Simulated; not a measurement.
# AgMn, r2SCAN: a self-consistent calculation at fixed positions

Program: an electronic-structure code (development build), plane waves with its own PAW datasets. The cell is a known structure type with other elements put in, at an estimated volume. It was generated, and needn't be a real material.

## Input

Lengths are in Å, energies in eV and positions fractional. Keys for the starting density, mixing and convergence are left out.

```yaml
crystal:
  lattice:
    - [2.91242876, 0.0, 0.0]
    - [0.0, 2.91242876, 0.0]
    - [0.0, 0.0, 4.09165186]
  atoms:
    - { symbol: Ag, position: [0.0, 0.0, 0.0] }
    - { symbol: Mn, position: [0.5, 0.5, 0.5] }
kpoints:
  mp_grid: { grid: [6, 6, 5], shift: [0.0, 0.0, 0.0] }
magnetization:
  spin_polarized: false
scf:
  occupations: { method: methfessel_paxton, width: 0.0676 }
  lower_state_search: "off"
hamiltonian:
  pseudopotentials: { kind: paw }
  xc: r2scan
basis:
  ecutwfc: 500
```

## Result

- Free energy: -11504.9196 eV per cell, -5752.4598 eV per atom (its zero depends on the PAW datasets)
- Energy extrapolated to zero smearing: -11504.9199 eV per cell
- Valence electrons: 34
- k-points at the start of the run: 30
- Spin: not polarised

Electrons near each atom are the smooth valence density's integral over a sphere (radii in Å: Ag 1.40, Mn 1.40). The spheres may overlap, only waves up to 11 Å⁻¹ are summed, and the values aren't ionic charges.

| Atom | Electrons |
|---|---|
| Ag 1 | 18.10 |
| Mn 2 | 14.03 |

Long-wave Fourier components of the smooth valence density, as its integral over the cell times exp(-iG·r), in electrons:

| h k l | d, Å | Re | Im |
|---|---|---|---|
| 0 0 1 | 4.092 | 2.99 | 0.00 |
| 0 1 0 | 2.912 | 2.21 | 0.00 |
| 1 0 0 | 2.912 | 2.21 | 0.00 |
| 0 1 1 | 2.373 | 19.0 | 0.00 |
| 0 1 -1 | 2.373 | 19.0 | 0.00 |
| 1 0 1 | 2.373 | 19.0 | 0.00 |
| 1 0 -1 | 2.373 | 19.0 | 0.00 |
| 1 1 0 | 2.059 | 16.4 | 0.00 |
| 1 -1 0 | 2.059 | 16.4 | 0.00 |
| 0 0 2 | 2.046 | 16.3 | 0.00 |
| 1 1 1 | 1.839 | 0.55 | 0.00 |
| 1 1 -1 | 1.839 | 0.55 | 0.00 |
| 1 -1 1 | 1.839 | 0.55 | 0.00 |
| 1 -1 -1 | 1.839 | 0.55 | 0.00 |

This state isn't known to be the ground state.
